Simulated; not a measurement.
# Al2K2S4, PBE: a self-consistent calculation at fixed positions

Program: an electronic-structure code (development build), plane waves with its own PAW datasets. The cell is a slab in vacuum. It was generated, and needn't be a real material.

## Input

Lengths are in Å, energies in eV and positions fractional. Keys for the starting density, mixing and convergence are left out.

```yaml
crystal:
  lattice:
    - [6.71527, 0.0, 0.0]
    - [1.439276, 5.336503, 0.0]
    - [0.0, 0.0, 14.811886]
  atoms:
    - { symbol: Al, position: [0.265384, 0.950024, 0.184261] }
    - { symbol: Al, position: [0.249072, 0.444637, 0.187715] }
    - { symbol: K, position: [0.718189, 0.094638, 0.323241] }
    - { symbol: K, position: [0.790585, 0.307679, 0.052281] }
    - { symbol: S, position: [0.184116, 0.229385, 0.302006] }
    - { symbol: S, position: [0.986165, 0.779332, 0.151818] }
    - { symbol: S, position: [0.313684, 0.18445, 0.072924] }
    - { symbol: S, position: [0.52321, 0.639029, 0.218232] }
kpoints:
  mp_grid: { grid: [3, 4, 1], shift: [0.5, 0.5, 0.0] }
magnetization:
  spin_polarized: false
scf:
  occupations: { method: fermi_dirac }
  lower_state_search: "off"
hamiltonian:
  pseudopotentials: { kind: paw }
  xc: pbe
basis:
  ecutwfc: 420
```

## Result

- Free energy: -7768.2867 eV per cell, -971.0358 eV per atom (its zero depends on the PAW datasets)
- Energy extrapolated to zero smearing: -7768.2867 eV per cell
- Valence electrons: 48
- k-points at the start of the run: 6
- Spin: not polarised

Electrons near each atom are the smooth valence density's integral over a sphere (radii in Å: Al 1.40, K 1.40, S 1.32). The spheres may overlap, only waves up to 11 Å⁻¹ are summed, and the values aren't ionic charges.

| Atom | Electrons |
|---|---|
| Al 1 | 2.71 |
| Al 2 | 2.66 |
| K 3 | 7.79 |
| K 4 | 7.80 |
| S 5 | 5.45 |
| S 6 | 5.41 |
| S 7 | 5.50 |
| S 8 | 5.44 |

Long-wave Fourier components of the smooth valence density, as its integral over the cell times exp(-iG·r), in electrons:

| h k l | d, Å | Re | Im |
|---|---|---|---|
| 0 0 1 | 14.812 | 14.5 | -34.5 |
| 0 0 2 | 7.406 | -9.46 | -10.0 |
| 1 0 0 | 6.484 | 0.34 | 2.11 |
| 1 0 1 | 5.939 | 1.85 | 0.41 |
| 1 0 -1 | 5.939 | 1.87 | -0.78 |
| 0 1 0 | 5.337 | 3.71 | -11.4 |
| 0 1 1 | 5.021 | -8.01 | -6.85 |
| 0 1 -1 | 5.021 | 1.25 | 0.12 |
| 0 0 3 | 4.937 | 5.55 | -2.83 |
| 1 0 2 | 4.878 | -1.04 | 1.04 |
| 1 0 -2 | 4.878 | 5.88 | 5.23 |
| 1 1 0 | 4.775 | 2.31 | 0.52 |
| 1 1 1 | 4.545 | 3.80 | -4.85 |
| 1 1 -1 | 4.545 | -0.02 | -2.86 |

This state isn't known to be the ground state.
